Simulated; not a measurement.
# Li2Mn2O4, a composed functional: a self-consistent calculation at fixed positions

Program: an electronic-structure code (development build), plane waves with its own PAW datasets. The cell matches entry 1513880 of the Crystallography Open Database, at 1.036 times its volume per atom.

## Input

Lengths are in Å, energies in eV and positions fractional. Keys for the starting density, mixing and convergence are left out.

```yaml
crystal:
  lattice:
    - [2.83706436, 0.0, 0.0]
    - [0.0, 5.8258975, 0.0]
    - [0.0, 0.0, 4.62995953]
  atoms:
    - { symbol: Li, position: [0.0, 0.5, 0.0] }
    - { symbol: Li, position: [0.5, 0.75, 0.5] }
    - { symbol: Mn, position: [0.0, 0.0, 0.0] }
    - { symbol: Mn, position: [0.5, 0.25, 0.5] }
    - { symbol: O, position: [0.0, 0.46, 0.5] }
    - { symbol: O, position: [0.5, 0.21, 0.0] }
    - { symbol: O, position: [0.5, 0.79, 0.0] }
    - { symbol: O, position: [0.0, 0.04, 0.5] }
kpoints:
  mp_grid: { grid: [6, 3, 4], shift: [0.0, 0.0, 0.5] }
magnetization:
  spin_polarized: false
scf:
  occupations: { method: fermi_dirac }
  lower_state_search: "off"
hamiltonian:
  pseudopotentials: { kind: paw }
  xc:
    exchange: { pbe: { weight: 1.0, kappa: 0.458, mu: 0.2459 } }
    correlation: pbe
basis:
  ecutwfc: 420
```

## Result

- Free energy: -10478.3132 eV per cell, -1309.7892 eV per atom (its zero depends on the PAW datasets)
- Energy extrapolated to zero smearing: -10478.1411 eV per cell
- Valence electrons: 60
- k-points at the start of the run: 16
- Spin: not polarised

Electrons near each atom are the smooth valence density's integral over a sphere (radii in Å: Li 1.40, Mn 1.40, O 0.95). The spheres may overlap, only waves up to 11 Å⁻¹ are summed, and the values aren't ionic charges.

| Atom | Electrons |
|---|---|
| Li 1 | 2.90 |
| Li 2 | 2.90 |
| Mn 3 | 15.62 |
| Mn 4 | 15.62 |
| O 5 | 5.70 |
| O 6 | 5.71 |
| O 7 | 5.70 |
| O 8 | 5.71 |

Long-wave Fourier components of the smooth valence density, as its integral over the cell times exp(-iG·r), in electrons:

| h k l | d, Å | Re | Im |
|---|---|---|---|
| 0 1 0 | 5.826 | 13.6 | -13.6 |
| 0 1 1 | 3.625 | 11.8 | 11.8 |
| 0 1 -1 | 3.625 | 11.8 | 11.8 |
| 0 2 0 | 2.913 | 0.00 | 0.06 |
| 1 1 0 | 2.551 | 5.59 | 5.59 |
| 1 -1 0 | 2.551 | 5.59 | -5.59 |
| 0 2 1 | 2.466 | 7.96 | 0.00 |
| 0 2 -1 | 2.466 | 7.96 | 0.00 |
| 1 0 1 | 2.419 | 6.09 | 0.00 |
| 1 0 -1 | 2.419 | 6.09 | 0.00 |
| 0 0 2 | 2.315 | 34.8 | 0.00 |
| 1 1 1 | 2.234 | 5.07 | -5.07 |
| 1 1 -1 | 2.234 | 5.07 | -5.07 |
| 1 -1 1 | 2.234 | 5.07 | 5.07 |

This state isn't known to be the ground state.
